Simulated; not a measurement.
# Bi2Li2F8, r2SCAN: a self-consistent calculation at fixed positions

Program: an electronic-structure code (development build), plane waves with its own PAW datasets. The cell is strained, with displaced atoms. It was generated, and needn't be a real material.

## Input

Lengths are in Å, energies in eV and positions fractional. Keys for the starting density, mixing and convergence are left out.

```yaml
crystal:
  lattice:
    - [-0.026023, 5.258724, 0.033537]
    - [5.290508, -0.026023, 0.006872]
    - [2.624906, 2.580545, -5.614632]
  atoms:
    - { symbol: Bi, position: [0.998926, 0.004896, 0.005967] }
    - { symbol: Bi, position: [0.743185, 0.240862, 0.497712] }
    - { symbol: Li, position: [0.485474, 0.502616, 0.002794] }
    - { symbol: Li, position: [0.254006, 0.743754, 0.506649] }
    - { symbol: F, position: [0.330778, 0.396062, 0.659882] }
    - { symbol: F, position: [0.151338, 0.268086, 0.15717] }
    - { symbol: F, position: [0.025277, 0.944789, 0.654615] }
    - { symbol: F, position: [0.698012, 0.571444, 0.158028] }
    - { symbol: F, position: [0.429173, 0.854165, 0.832944] }
    - { symbol: F, position: [0.609968, 0.97371, 0.346536] }
    - { symbol: F, position: [0.748869, 0.308302, 0.834411] }
    - { symbol: F, position: [0.0579, 0.672448, 0.341148] }
kpoints:
  mp_grid: { grid: [4, 4, 3], shift: [0.5, 0.0, 0.5] }
magnetization:
  spin_polarized: false
scf:
  occupations: { method: gaussian, width: 0.0312 }
  lower_state_search: "off"
hamiltonian:
  pseudopotentials: { kind: paw }
  xc: r2scan
basis:
  ecutwfc: 500
```

## Result

- Free energy: -31720.7179 eV per cell, -2643.3932 eV per atom (its zero depends on the PAW datasets)
- Energy extrapolated to zero smearing: -31720.7179 eV per cell
- Valence electrons: 92
- k-points at the start of the run: 24
- Spin: not polarised

Electrons near each atom are the smooth valence density's integral over a sphere (radii in Å: Bi 1.40, Li 1.40, F 0.96). The spheres may overlap, only waves up to 11 Å⁻¹ are summed, and the values aren't ionic charges.

| Atom | Electrons |
|---|---|
| Bi 1 | 12.43 |
| Bi 2 | 12.44 |
| Li 3 | 3.83 |
| Li 4 | 3.87 |
| F 5 | 6.74 |
| F 6 | 6.75 |
| F 7 | 6.73 |
| F 8 | 6.74 |
| F 9 | 6.74 |
| F 10 | 6.75 |
| F 11 | 6.73 |
| F 12 | 6.73 |

Long-wave Fourier components of the smooth valence density, as the integral over the cell of the density times exp(-iG·r), in electrons:

| h k l | d, Å | Re | Im |
|---|---|---|---|
| 0 0 1 | 5.635 | -0.77 | -0.08 |
| 0 1 0 | 4.794 | 8.52 | -8.40 |
| 1 0 0 | 4.788 | 8.28 | 8.19 |
| 0 1 1 | 4.784 | 7.31 | 7.54 |
| 1 0 1 | 4.742 | 9.64 | -9.11 |
| 1 -1 0 | 3.748 | 0.03 | 1.15 |
| 1 1 1 | 3.711 | 0.50 | -1.30 |
| 1 -1 -1 | 3.131 | 18.1 | 1.24 |
| 1 1 0 | 3.115 | 17.6 | 0.01 |
| 1 -1 1 | 3.110 | 18.1 | -0.64 |
| 1 1 2 | 3.084 | 17.4 | 0.34 |
| 1 0 -1 | 3.075 | -1.49 | 2.46 |
| 0 1 -1 | 3.067 | -3.09 | -2.74 |
| 0 1 2 | 3.059 | -1.37 | 1.39 |

This state isn't known to be the ground state.
